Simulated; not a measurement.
# Pb6Ho2, a composed functional: a self-consistent calculation at fixed positions

Program: an electronic-structure code (development build), plane waves with its own PAW datasets. The cell matches entry 1538903 of the Crystallography Open Database, at 0.988 times its volume per atom.

## Input

Lengths are in Å, energies in eV and positions fractional. Keys for the starting density, mixing and convergence are left out.

```yaml
crystal:
  lattice:
    - [9.56017864, 0.0, 0.0]
    - [0.0, 4.78008932, 0.0]
    - [0.0, 0.0, 4.78008932]
  atoms:
    - { symbol: Pb, position: [0.0, 0.5, 0.5] }
    - { symbol: Pb, position: [0.5, 0.5, 0.5] }
    - { symbol: Pb, position: [0.25, 0.0, 0.5] }
    - { symbol: Pb, position: [0.75, 0.0, 0.5] }
    - { symbol: Pb, position: [0.25, 0.5, 0.0] }
    - { symbol: Pb, position: [0.75, 0.5, 0.0] }
    - { symbol: Ho, position: [0.0, 0.0, 0.0], spin: 4.0 }
    - { symbol: Ho, position: [0.5, 0.0, 0.0], spin: 4.0 }
kpoints:
  mp_grid: { grid: [2, 4, 4], shift: [0.0, 0.0, 0.0] }
magnetization:
  spin_polarized: true
scf:
  occupations: { method: fermi_dirac }
hamiltonian:
  pseudopotentials: { kind: paw }
  xc:
    exchange: { pbe: { weight: 1.0, kappa: 0.549, mu: 0.2683 } }
    correlation: { pbe: 1.0 }
basis:
  ecutwfc: 420
```

## Result

- Free energy: -94546.9059 eV per cell, -11818.3632 eV per atom (its zero depends on the PAW datasets)
- Energy extrapolated to zero smearing: -94546.7580 eV per cell
- Valence electrons: 126
- k-points at the start of the run: 20 (the crystal's symmetry wasn't imposed)
- Spin: collinear
- Total spin moment of the cell: about 6.9 μB

Electrons near each atom are the smooth valence density's integral over a sphere (radii in Å: Pb 1.40, Ho 1.40). The spheres may overlap, only waves up to 11 Å⁻¹ are summed, and the values aren't ionic charges. The spin moments are the program's own, from other spheres that don't overlap.

| Atom | Electrons | Spin moment, μB |
|---|---|---|
| Pb 1 | 12.09 | -0.01 |
| Pb 2 | 12.09 | -0.01 |
| Pb 3 | 12.09 | -0.01 |
| Pb 4 | 12.09 | -0.01 |
| Pb 5 | 12.09 | -0.01 |
| Pb 6 | 12.09 | -0.01 |
| Ho 7 | 18.91 | 3.43 |
| Ho 8 | 18.91 | 3.43 |

Long-wave Fourier components of the smooth valence density, as its integral over the cell times exp(-iG·r), in electrons:

| h k l | d, Å | Re | Im |
|---|---|---|---|
| 0 0 1 | 4.780 | 13.0 | 0.00 |
| 0 1 0 | 4.780 | 13.0 | 0.00 |
| 2 0 0 | 4.780 | 13.0 | 0.00 |
| 0 1 1 | 3.380 | 12.2 | 0.00 |
| 0 1 -1 | 3.380 | 12.2 | 0.00 |
| 2 0 1 | 3.380 | 12.2 | 0.00 |
| 2 0 -1 | 3.380 | 12.2 | 0.00 |
| 2 1 0 | 3.380 | 12.2 | 0.00 |
| 2 -1 0 | 3.380 | 12.2 | 0.00 |
| 2 1 1 | 2.760 | 66.3 | 0.00 |
| 2 1 -1 | 2.760 | 66.3 | 0.00 |
| 2 -1 1 | 2.760 | 66.3 | 0.00 |
| 2 -1 -1 | 2.760 | 66.3 | 0.00 |
| 0 0 2 | 2.390 | 56.5 | 0.00 |

This state isn't known to be the ground state. An open f shell has many self-consistent states, and a run often ends in a higher one.
